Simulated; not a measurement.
# Hg2O4Rb3, r2SCAN: a self-consistent calculation at fixed positions

Program: an electronic-structure code (development build), plane waves with its own PAW datasets. The cell is a crystal's, with a point defect. It was generated, and needn't be a real material.

## Input

Lengths are in Å, energies in eV and positions fractional. Keys for the starting density, mixing and convergence are left out.

```yaml
crystal:
  lattice:
    - [-1.776339, 2.171844, 7.1158]
    - [4.18239, 0.030425, 0.174201]
    - [0.06085, 8.241382, 0.147329]
  atoms:
    - { symbol: Hg, position: [0.00823, 0.007002, 0.00373] }
    - { symbol: Hg, position: [0.997575, 0.994693, 0.502621] }
    - { symbol: O, position: [0.274648, 0.137832, 0.930369] }
    - { symbol: O, position: [0.275984, 0.137802, 0.433767] }
    - { symbol: O, position: [0.717228, 0.851104, 0.574741] }
    - { symbol: O, position: [0.720914, 0.866842, 0.071946] }
    - { symbol: Rb, position: [0.665082, 0.341024, 0.834432] }
    - { symbol: Rb, position: [0.665594, 0.330049, 0.333195] }
    - { symbol: Rb, position: [0.332089, 0.669823, 0.666386] }
kpoints:
  mp_grid: { grid: [3, 5, 3], shift: [0.5, 0.0, 0.0] }
magnetization:
  spin_polarized: false
scf:
  occupations: { method: fermi_dirac }
  lower_state_search: "off"
hamiltonian:
  pseudopotentials: { kind: paw }
  xc: r2scan
total_charge: -1
basis:
  ecutwfc: 500
```

## Result

- Free energy: -39757.0511 eV per cell, -4417.4501 eV per atom (its zero depends on the PAW datasets)
- Energy extrapolated to zero smearing: -39757.0510 eV per cell
- Valence electrons: 92
- k-points at the start of the run: 23
- Spin: not polarised

Electrons near each atom are the smooth valence density's integral over a sphere (radii in Å: Hg 1.40, O 0.95, Rb 1.40). The spheres may overlap, only waves up to 11 Å⁻¹ are summed, and the values aren't ionic charges.

| Atom | Electrons |
|---|---|
| Hg 1 | 18.90 |
| Hg 2 | 18.82 |
| O 3 | 5.63 |
| O 4 | 5.57 |
| O 5 | 5.61 |
| O 6 | 5.55 |
| Rb 7 | 7.49 |
| Rb 8 | 7.49 |
| Rb 9 | 7.50 |

Long-wave Fourier components of the smooth valence density, as its integral over the cell times exp(-iG·r), in electrons:

| h k l | d, Å | Re | Im |
|---|---|---|---|
| 0 0 1 | 7.843 | -3.77 | 6.69 |
| 1 0 0 | 7.144 | 20.5 | 5.66 |
| 1 0 1 | 6.340 | 7.34 | -1.12 |
| 1 0 -1 | 4.621 | -3.04 | 4.56 |
| 0 1 0 | 4.096 | 35.6 | -4.79 |
| 1 0 2 | 3.994 | 35.4 | -6.79 |
| 0 0 2 | 3.921 | 34.8 | 3.08 |
| 1 -1 0 | 3.918 | 35.1 | -5.18 |
| 0 1 1 | 3.752 | -2.87 | -6.21 |
| 2 0 1 | 3.709 | -2.58 | -6.61 |
| 1 -1 1 | 3.645 | -2.28 | -3.71 |
| 2 0 0 | 3.572 | 1.18 | -6.14 |
| 0 1 -1 | 3.521 | 5.46 | -0.98 |
| 1 -1 -1 | 3.379 | 4.44 | -0.03 |

This state isn't known to be the ground state.
